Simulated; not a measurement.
# Zn2AgAu, r2SCAN: a self-consistent calculation at fixed positions

Program: an electronic-structure code (development build), plane waves with its own PAW datasets. The cell is strained, with displaced atoms. It was generated, and needn't be a real material.

## Input

Lengths are in Å, energies in eV and positions fractional. Keys for the starting density, mixing and convergence are left out.

```yaml
crystal:
  lattice:
    - [-0.016573, 3.057935, 3.057783]
    - [3.113526, -0.027862, 3.069072]
    - [3.122176, 3.077874, -0.036511]
  atoms:
    - { symbol: Zn, position: [0.252268, 0.324245, 0.192687] }
    - { symbol: Zn, position: [0.790843, 0.792241, 0.737764] }
    - { symbol: Ag, position: [0.944192, 0.100738, 0.988059] }
    - { symbol: Au, position: [0.540806, 0.497035, 0.510679] }
kpoints:
  mp_grid: { grid: [5, 5, 5], shift: [0.5, 0.0, 0.5] }
magnetization:
  spin_polarized: false
scf:
  occupations: { method: gaussian, width: 0.0262 }
  lower_state_search: "off"
hamiltonian:
  pseudopotentials: { kind: paw }
  xc: r2scan
basis:
  ecutwfc: 500
```

## Result

- Free energy: -27418.8670 eV per cell, -6854.7167 eV per atom (its zero depends on the PAW datasets)
- Energy extrapolated to zero smearing: -27418.8667 eV per cell
- Valence electrons: 62
- k-points at the start of the run: 63
- Spin: not polarised

Electrons near each atom are the smooth valence density's integral over a sphere (radii in Å: Zn 1.40, Ag 1.40, Au 1.40). The spheres may overlap, only waves up to 11 Å⁻¹ are summed, and the values aren't ionic charges.

| Atom | Electrons |
|---|---|
| Zn 1 | 11.56 |
| Zn 2 | 11.52 |
| Ag 3 | 18.36 |
| Au 4 | 18.10 |

Long-wave Fourier components of the smooth valence density, as the integral over the cell of the density times exp(-iG·r), in electrons:

| h k l | d, Å | Re | Im |
|---|---|---|---|
| 0 0 1 | 3.600 | 3.24 | 2.54 |
| 0 1 0 | 3.587 | -3.78 | -7.96 |
| 1 0 0 | 3.569 | 2.48 | 7.96 |
| 1 1 1 | 3.544 | -1.83 | 1.95 |
| 0 1 1 | 3.126 | 6.10 | -4.96 |
| 1 0 1 | 3.082 | 6.61 | 0.13 |
| 1 1 0 | 3.081 | 9.03 | 1.85 |
| 1 0 -1 | 2.204 | 30.0 | -3.74 |
| 1 -1 0 | 2.197 | 26.1 | 8.67 |
| 0 1 -1 | 2.196 | 26.3 | -12.8 |
| 1 1 2 | 2.192 | 29.9 | -5.02 |
| 1 2 1 | 2.186 | 24.9 | -17.5 |
| 2 1 1 | 2.162 | 27.7 | -8.21 |
| 0 1 2 | 1.886 | -1.70 | -3.04 |

This state isn't known to be the ground state.
